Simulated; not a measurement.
# W2Cl8Se2, PBE: a self-consistent calculation at fixed positions

Program: an electronic-structure code (development build), plane waves with its own PAW datasets. The cell is a known structure type with other elements put in, then strained and with its atoms displaced. It was generated, and needn't be a real material.

## Input

Lengths are in Å, energies in eV and positions fractional. Keys for the starting density, mixing and convergence are left out.

```yaml
crystal:
  lattice:
    - [8.569948, -0.051149, -0.020137]
    - [-2.3199, 5.833532, 0.033505]
    - [-1.785719, -0.101067, 7.069169]
  atoms:
    - { symbol: W, position: [0.774193, 0.134252, 0.246756] }
    - { symbol: W, position: [0.209259, 0.851155, 0.746067] }
    - { symbol: Cl, position: [0.530017, 0.088599, 0.272364] }
    - { symbol: Cl, position: [0.473315, 0.92417, 0.727724] }
    - { symbol: Cl, position: [0.082901, 0.119237, 0.352095] }
    - { symbol: Cl, position: [0.915401, 0.880639, 0.65932] }
    - { symbol: Se, position: [0.714096, 0.31886, 0.975101] }
    - { symbol: Se, position: [0.280182, 0.700907, 0.026263] }
    - { symbol: Cl, position: [0.707795, 0.454401, 0.44305] }
    - { symbol: Cl, position: [0.281656, 0.560787, 0.539605] }
    - { symbol: Cl, position: [0.885841, 0.749006, 0.152718] }
    - { symbol: Cl, position: [0.108814, 0.25674, 0.852763] }
kpoints:
  mp_grid: { grid: [3, 3, 3], shift: [0.0, 0.5, 0.0] }
magnetization:
  spin_polarized: false
scf:
  occupations: { method: fermi_dirac }
  lower_state_search: "off"
hamiltonian:
  pseudopotentials: { kind: paw }
  xc: pbe
basis:
  ecutwfc: 420
```

## Result

- Free energy: -40340.5668 eV per cell, -3361.7139 eV per atom (its zero depends on the PAW datasets)
- Energy extrapolated to zero smearing: -40340.4537 eV per cell
- Valence electrons: 116
- k-points at the start of the run: 14
- Spin: not polarised

Electrons near each atom are the smooth valence density's integral over a sphere (radii in Å: W 1.40, Cl 1.28, Se 1.40). The spheres may overlap, only waves up to 11 Å⁻¹ are summed, and the values aren't ionic charges.

| Atom | Electrons |
|---|---|
| W 1 | 12.48 |
| W 2 | 12.37 |
| Cl 3 | 6.47 |
| Cl 4 | 6.34 |
| Cl 5 | 6.14 |
| Cl 6 | 6.15 |
| Se 7 | 15.00 |
| Se 8 | 15.05 |
| Cl 9 | 6.10 |
| Cl 10 | 6.10 |
| Cl 11 | 6.07 |
| Cl 12 | 6.07 |

Long-wave Fourier components of the smooth valence density, as its integral over the cell times exp(-iG·r), in electrons:

| h k l | d, Å | Re | Im |
|---|---|---|---|
| 1 0 0 | 7.724 | 4.29 | 0.38 |
| 0 0 1 | 7.065 | 15.9 | -0.60 |
| 1 0 -1 | 5.952 | -26.7 | -0.68 |
| 0 1 0 | 5.819 | 11.1 | 1.39 |
| 1 -1 0 | 5.778 | -31.3 | -2.06 |
| 1 -1 -1 | 4.883 | -28.7 | -1.29 |
| 1 0 1 | 4.695 | 20.0 | 2.06 |
| 0 1 -1 | 4.516 | 9.50 | -0.03 |
| 0 1 1 | 4.468 | -20.4 | -0.33 |
| 1 -1 1 | 4.152 | -14.2 | -1.29 |
| 1 1 0 | 3.996 | 35.6 | 0.79 |
| 2 -1 0 | 3.956 | 38.1 | 2.54 |
| 2 0 0 | 3.862 | -32.9 | -3.21 |
| 2 -1 -1 | 3.854 | 15.2 | 1.50 |

This state isn't known to be the ground state.
